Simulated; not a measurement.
# Lu2Ni4, a composed functional +U: a self-consistent calculation at fixed positions

Program: an electronic-structure code (development build), plane waves with its own PAW datasets. The cell is a slab in vacuum. It was generated, and needn't be a real material.

## Input

Lengths are in Å, energies in eV and positions fractional. Keys for the starting density, mixing and convergence are left out.

```yaml
crystal:
  lattice:
    - [5.132293, 0.0, 0.0]
    - [2.563784, -4.332552, 0.0]
    - [0.0, 0.0, 19.61369832]
  atoms:
    - { symbol: Lu, position: [0.075916, 0.03349, 0.43337059], spin: 0.0 }
    - { symbol: Lu, position: [0.371094, 0.397615, 0.48509017], spin: 0.0 }
    - { symbol: Ni, position: [0.902797, 0.904467, 0.55972951], spin: 2.0 }
    - { symbol: Ni, position: [0.846307, 0.457977, 0.56143819], spin: 2.0 }
    - { symbol: Ni, position: [0.703573, 0.751, 0.46776943], spin: 2.0 }
    - { symbol: Ni, position: [0.373324, 0.908002, 0.56662941], spin: 2.0 }
kpoints:
  mp_grid: { grid: [4, 4, 1], shift: [0.0, 0.5, 0.0] }
magnetization:
  spin_polarized: true
scf:
  occupations: { method: fermi_dirac }
hamiltonian:
  pseudopotentials: { kind: paw }
  xc: { exchange: r2scan, correlation: pbe }
  hubbard:
    projectors: all-electron-ortho-atomic
    sites: [{ species: Ni, l: d, u_eff: 5.52 }]
efield:
  axis: 3
  dipole_correction: true
  amplitude: -0.004
basis:
  ecutwfc: 500
```

## Result

- Free energy: -52850.6165 eV per cell, -8808.4361 eV per atom (its zero depends on the PAW datasets)
- Energy extrapolated to zero smearing: -52850.5582 eV per cell
- Valence electrons: 122
- k-points at the start of the run: 8
- Spin: collinear
- Total spin moment of the cell: about 3.3 μB

Electrons near each atom are the smooth valence density's integral over a sphere (radii in Å: Lu 1.40, Ni 1.38). The spheres may overlap, only waves up to 11 Å⁻¹ are summed, and the values aren't ionic charges. The spin moments are the program's own, from other spheres that don't overlap.

| Atom | Electrons | Spin moment, μB |
|---|---|---|
| Lu 1 | 22.86 | -0.12 |
| Lu 2 | 22.90 | -0.11 |
| Ni 3 | 17.54 | 0.95 |
| Ni 4 | 17.58 | 0.95 |
| Ni 5 | 17.72 | 0.98 |
| Ni 6 | 17.50 | 0.96 |

Long-wave Fourier components of the smooth valence density, as its integral over the cell times exp(-iG·r), in electrons:

| h k l | d, Å | Re | Im |
|---|---|---|---|
| 0 0 1 | 19.614 | -114 | 4.61 |
| 0 0 2 | 9.807 | 92.6 | -8.02 |
| 0 0 3 | 6.538 | -62.0 | 9.19 |
| 0 0 4 | 4.903 | 28.7 | -7.54 |
| 1 0 0 | 4.417 | 10.2 | 1.54 |
| 1 1 0 | 4.415 | 0.21 | -12.4 |
| 0 1 0 | 4.333 | 14.4 | 12.5 |
| 1 0 1 | 4.309 | -13.8 | -2.96 |
| 1 0 -1 | 4.309 | -2.56 | -0.09 |
| 1 1 1 | 4.307 | 2.76 | 5.30 |
| 1 1 -1 | 4.307 | -1.64 | 14.5 |
| 0 1 1 | 4.231 | -16.6 | -13.6 |
| 0 1 -1 | 4.231 | -7.07 | -9.42 |
| 1 0 2 | 4.027 | 12.8 | 3.39 |

This state isn't known to be the ground state.
